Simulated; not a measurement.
# Ti2Ge2F2, PBE0: a self-consistent calculation at fixed positions

Program: an electronic-structure code (development build), plane waves with its own PAW datasets. The cell is a known structure type with other elements put in, at an estimated volume. It was generated, and needn't be a real material.

## Input

Lengths are in Å, energies in eV and positions fractional. Keys for the starting density, mixing and convergence are left out.

```yaml
crystal:
  lattice:
    - [3.58965279, 0.0, 0.0]
    - [0.0, 3.58965279, 0.0]
    - [0.0, 0.0, 6.76819423]
  atoms:
    - { symbol: Ti, position: [0.75, 0.25, 0.0], spin: 1.0 }
    - { symbol: Ti, position: [0.25, 0.75, 0.0], spin: 1.0 }
    - { symbol: Ge, position: [0.25, 0.25, 0.259] }
    - { symbol: Ge, position: [0.75, 0.75, 0.741] }
    - { symbol: F, position: [0.25, 0.25, 0.656] }
    - { symbol: F, position: [0.75, 0.75, 0.344] }
kpoints:
  mp_grid: { grid: [5, 5, 3], shift: [0, 0, 0] }
magnetization:
  spin_polarized: true
scf:
  occupations: { method: fermi_dirac }
hamiltonian:
  pseudopotentials: { kind: paw }
  xc: pbe0
basis:
  ecutwfc: 420
```

## Result

- Free energy: -15199.8717 eV per cell, -2533.3119 eV per atom (its zero depends on the PAW datasets)
- Energy extrapolated to zero smearing: -15199.8638 eV per cell
- Valence electrons: 66
- k-points at the start of the run: 12
- Spin: collinear
- Total spin moment of the cell: about 0.0 μB

Electrons near each atom are the smooth valence density's integral over a sphere (radii in Å: Ti 1.40, Ge 1.40, F 0.96). The spheres may overlap, only waves up to 11 Å⁻¹ are summed, and the values aren't ionic charges. The spin moments are the program's own, from other spheres that don't overlap.

| Atom | Electrons | Spin moment, μB |
|---|---|---|
| Ti 1 | 11.50 | 0.82 |
| Ti 2 | 11.50 | -0.81 |
| Ge 3 | 12.91 | 0.00 |
| Ge 4 | 12.91 | 0.00 |
| F 5 | 6.66 | 0.00 |
| F 6 | 6.66 | 0.00 |

Long-wave Fourier components of the smooth valence density, as its integral over the cell times exp(-iG·r), in electrons:

| h k l | d, Å | Re | Im |
|---|---|---|---|
| 0 0 1 | 6.768 | 12.5 | 0.00 |
| 0 0 2 | 3.384 | -8.46 | 0.00 |
| 0 1 1 | 3.171 | -10.5 | 0.00 |
| 0 1 -1 | 3.171 | 10.5 | 0.00 |
| 1 0 1 | 3.171 | -10.5 | 0.00 |
| 1 0 -1 | 3.171 | 10.5 | 0.00 |
| 1 1 0 | 2.538 | -14.8 | 0.00 |
| 1 -1 0 | 2.538 | 14.8 | 0.00 |
| 0 1 2 | 2.462 | -7.37 | 0.00 |
| 0 1 -2 | 2.462 | 7.37 | 0.00 |
| 1 0 2 | 2.462 | -7.37 | 0.00 |
| 1 0 -2 | 2.462 | 7.37 | 0.00 |
| 1 1 1 | 2.377 | 17.8 | 0.00 |
| 1 1 -1 | 2.377 | 17.8 | 0.00 |

This state isn't known to be the ground state. A hybrid can settle in a wrong state on a partly filled d or f shell, so these values are doubtful.
